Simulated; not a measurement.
# Br6S2Pt, revPBE: a self-consistent calculation at fixed positions

Program: an electronic-structure code (development build), plane waves with its own PAW datasets. The cell is a known structure type with other elements put in, then strained and with its atoms displaced. It was generated, and needn't be a real material.

## Input

Lengths are in Å, energies in eV and positions fractional. Keys for the starting density, mixing and convergence are left out.

```yaml
crystal:
  lattice:
    - [4.468719, -0.000119, 0.006405]
    - [-0.54164, 7.072786, -0.049493]
    - [-1.18188, -2.234738, 8.172563]
  atoms:
    - { symbol: Br, position: [0.401246, 0.021231, 0.259855] }
    - { symbol: Br, position: [0.586155, 0.977394, 0.716838] }
    - { symbol: Br, position: [0.257359, 0.32129, 0.040375] }
    - { symbol: Br, position: [0.796741, 0.695772, 0.962616] }
    - { symbol: S, position: [0.177979, 0.276086, 0.289274] }
    - { symbol: S, position: [0.831037, 0.724798, 0.714669] }
    - { symbol: Pt, position: [0.518017, 0.502478, 0.496979] }
    - { symbol: Br, position: [0.199555, 0.378128, 0.649724] }
    - { symbol: Br, position: [0.830251, 0.641997, 0.344661] }
kpoints:
  mp_grid: { grid: [4, 3, 3], shift: [0.5, 0.0, 0.0] }
magnetization:
  spin_polarized: false
scf:
  occupations: { method: fermi_dirac }
  lower_state_search: "off"
hamiltonian:
  pseudopotentials: { kind: paw }
  xc: revpbe
basis:
  ecutwfc: 420
```

## Result

- Free energy: -31068.0553 eV per cell, -3452.0061 eV per atom (its zero depends on the PAW datasets)
- Energy extrapolated to zero smearing: -31068.0541 eV per cell
- Valence electrons: 72
- k-points at the start of the run: 18
- Spin: not polarised

Electrons near each atom are the smooth valence density's integral over a sphere (radii in Å: Br 1.40, S 1.32, Pt 1.40). The spheres may overlap, only waves up to 11 Å⁻¹ are summed, and the values aren't ionic charges.

| Atom | Electrons |
|---|---|
| Br 1 | 6.19 |
| Br 2 | 6.13 |
| Br 3 | 6.03 |
| Br 4 | 6.08 |
| S 5 | 5.44 |
| S 6 | 5.47 |
| Pt 7 | 17.26 |
| Br 8 | 6.20 |
| Br 9 | 6.18 |

Long-wave Fourier components of the smooth valence density, as its integral over the cell times exp(-iG·r), in electrons:

| h k l | d, Å | Re | Im |
|---|---|---|---|
| 0 0 1 | 8.159 | -15.9 | -0.64 |
| 0 1 0 | 6.810 | -18.6 | 1.04 |
| 0 1 -1 | 6.102 | 21.2 | -0.27 |
| 0 1 1 | 4.646 | 8.08 | -0.13 |
| 1 0 0 | 4.397 | -13.1 | 0.64 |
| 1 0 -1 | 4.163 | 19.3 | -1.66 |
| 0 0 2 | 4.079 | 3.73 | -0.75 |
| 0 1 -2 | 4.010 | -15.0 | 1.00 |
| 1 -1 0 | 3.907 | 22.7 | -2.56 |
| 1 0 1 | 3.632 | 6.13 | -1.43 |
| 1 1 -1 | 3.596 | -6.24 | 2.14 |
| 1 -1 1 | 3.539 | -14.1 | -0.35 |
| 1 1 0 | 3.512 | -13.3 | 0.91 |
| 1 -1 -1 | 3.509 | -2.58 | 0.57 |

This state isn't known to be the ground state.
